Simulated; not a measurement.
# Cd3Li3, a composed functional: a self-consistent calculation at fixed positions

Program: an electronic-structure code (development build), plane waves with its own PAW datasets. The cell is a slab in vacuum. It was generated, and needn't be a real material.

## Input

Lengths are in Å, energies in eV and positions fractional. Keys for the starting density, mixing and convergence are left out.

```yaml
crystal:
  lattice:
    - [4.757683, 0.0, 0.0]
    - [2.507267, -4.140992, 0.0]
    - [0.0, 0.0, 21.64686156]
  atoms:
    - { symbol: Cd, position: [0.447123, 0.420069, 0.39266662] }
    - { symbol: Cd, position: [0.103839, 0.056461, 0.47327587] }
    - { symbol: Cd, position: [0.791389, 0.717988, 0.5622759] }
    - { symbol: Li, position: [0.754872, 0.780935, 0.42684821] }
    - { symbol: Li, position: [0.389795, 0.436658, 0.52011655] }
    - { symbol: Li, position: [0.106745, 0.065317, 0.60733338] }
kpoints:
  mp_grid: { grid: [5, 4, 1], shift: [0.5, 0.0, 0.0] }
magnetization:
  spin_polarized: false
scf:
  occupations: { method: methfessel_paxton, width: 0.017 }
  lower_state_search: "off"
hamiltonian:
  pseudopotentials: { kind: paw }
  xc:
    exchange: { pbe: { weight: 1.0, kappa: 0.853, mu: 0.1786 } }
    correlation: lyp
efield:
  axis: 3
  dipole_correction: true
  amplitude: 0.253
basis:
  ecutwfc: 420
```

## Result

- Free energy: -25267.9356 eV per cell, -4211.3226 eV per atom (its zero depends on the PAW datasets)
- Energy extrapolated to zero smearing: -25267.9355 eV per cell
- Valence electrons: 69
- k-points at the start of the run: 11
- Spin: not polarised

Electrons near each atom are the smooth valence density's integral over a sphere (radii in Å: Cd 1.40, Li 1.40). The spheres may overlap, only waves up to 11 Å⁻¹ are summed, and the values aren't ionic charges.

| Atom | Electrons |
|---|---|
| Cd 1 | 18.68 |
| Cd 2 | 18.74 |
| Cd 3 | 18.73 |
| Li 4 | 2.63 |
| Li 5 | 2.68 |
| Li 6 | 2.43 |

Long-wave Fourier components of the smooth valence density, as its integral over the cell times exp(-iG·r), in electrons:

| h k l | d, Å | Re | Im |
|---|---|---|---|
| 0 0 1 | 21.647 | -61.2 | -7.28 |
| 0 0 2 | 10.823 | 41.3 | 10.4 |
| 0 0 3 | 7.216 | -17.2 | -7.67 |
| 0 0 4 | 5.412 | -2.60 | 0.94 |
| 0 0 5 | 4.329 | 12.9 | 5.86 |
| 1 1 0 | 4.180 | 3.18 | -0.16 |
| 0 1 0 | 4.141 | -1.88 | 2.90 |
| 1 1 1 | 4.104 | 3.89 | -10.3 |
| 1 1 -1 | 4.104 | -7.73 | 14.9 |
| 1 0 0 | 4.070 | 1.81 | -0.02 |
| 0 1 1 | 4.067 | -10.9 | 2.24 |
| 0 1 -1 | 4.067 | 9.33 | -9.05 |
| 1 0 1 | 4.000 | -13.0 | 9.32 |
| 1 0 -1 | 4.000 | 4.52 | -9.61 |

This state isn't known to be the ground state.
